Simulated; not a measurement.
# Sr2MgO6Si2, a composed functional: a self-consistent calculation at fixed positions

Program: an electronic-structure code (development build), plane waves with its own PAW datasets. The cell is a known structure type with other elements put in, then strained and with its atoms displaced. It was generated, and needn't be a real material.

## Input

Lengths are in Å, energies in eV and positions fractional. Keys for the starting density, mixing and convergence are left out.

```yaml
crystal:
  lattice:
    - [-0.078555, 5.415593, 0.050322]
    - [4.627287, -2.776682, -0.047663]
    - [2.998708, -0.096855, -5.625505]
  atoms:
    - { symbol: Sr, position: [0.299169, 0.606836, 0.178375] }
    - { symbol: Sr, position: [0.694659, 0.430423, 0.819916] }
    - { symbol: Mg, position: [0.499847, 0.016032, 0.488403] }
    - { symbol: O, position: [0.73121, 0.941484, 0.759346] }
    - { symbol: O, position: [0.781109, 0.039567, 0.242658] }
    - { symbol: O, position: [0.255831, 0.044685, 0.230924] }
    - { symbol: O, position: [0.196578, 0.941157, 0.770266] }
    - { symbol: O, position: [0.231857, 0.473183, 0.659651] }
    - { symbol: O, position: [0.767256, 0.526785, 0.338881] }
    - { symbol: Si, position: [0.036493, 0.101811, 0.758093] }
    - { symbol: Si, position: [0.928635, 0.850747, 0.271326] }
kpoints:
  mp_grid: { grid: [4, 5, 3], shift: [0.5, 0.5, 0.5] }
magnetization:
  spin_polarized: false
scf:
  occupations: { method: fermi_dirac }
  lower_state_search: "off"
hamiltonian:
  pseudopotentials: { kind: paw }
  xc: { exchange: b88, correlation: vwn5 }
basis:
  ecutwfc: 420
```

## Result

- Free energy: -13912.8212 eV per cell, -1264.8019 eV per atom (its zero depends on the PAW datasets)
- Energy extrapolated to zero smearing: -13912.7919 eV per cell
- Valence electrons: 74
- k-points at the start of the run: 30
- Spin: not polarised

Electrons near each atom are the smooth valence density's integral over a sphere (radii in Å: Sr 1.40, Mg 1.40, O 0.95, Si 1.40). The spheres may overlap, only waves up to 11 Å⁻¹ are summed, and the values aren't ionic charges.

| Atom | Electrons |
|---|---|
| Sr 1 | 8.06 |
| Sr 2 | 8.10 |
| Mg 3 | 9.39 |
| O 4 | 6.07 |
| O 5 | 5.93 |
| O 6 | 6.01 |
| O 7 | 5.98 |
| O 8 | 5.94 |
| O 9 | 6.12 |
| Si 10 | 8.90 |
| Si 11 | 9.29 |

Long-wave Fourier components of the smooth valence density, as its integral over the cell times exp(-iG·r), in electrons:

| h k l | d, Å | Re | Im |
|---|---|---|---|
| 0 0 1 | 5.610 | -6.32 | -0.58 |
| 1 -1 0 | 4.533 | -4.34 | -1.40 |
| 1 0 0 | 4.461 | -5.16 | 0.55 |
| 0 1 1 | 4.418 | -1.42 | -0.04 |
| 1 -1 -1 | 4.142 | 6.00 | -2.20 |
| 0 1 0 | 4.038 | 9.80 | 1.94 |
| 1 0 1 | 4.006 | 5.00 | -0.06 |
| 1 0 -1 | 3.135 | 5.58 | -1.46 |
| 1 -1 1 | 3.122 | 5.98 | 1.91 |
| 0 1 2 | 3.091 | -1.13 | -1.31 |
| 0 0 2 | 2.805 | -21.2 | 1.42 |
| 1 -1 -2 | 2.758 | -23.0 | -0.56 |
| 0 1 -1 | 2.722 | -4.39 | 2.06 |
| 2 -1 0 | 2.707 | 8.10 | 1.15 |

This state isn't known to be the ground state.
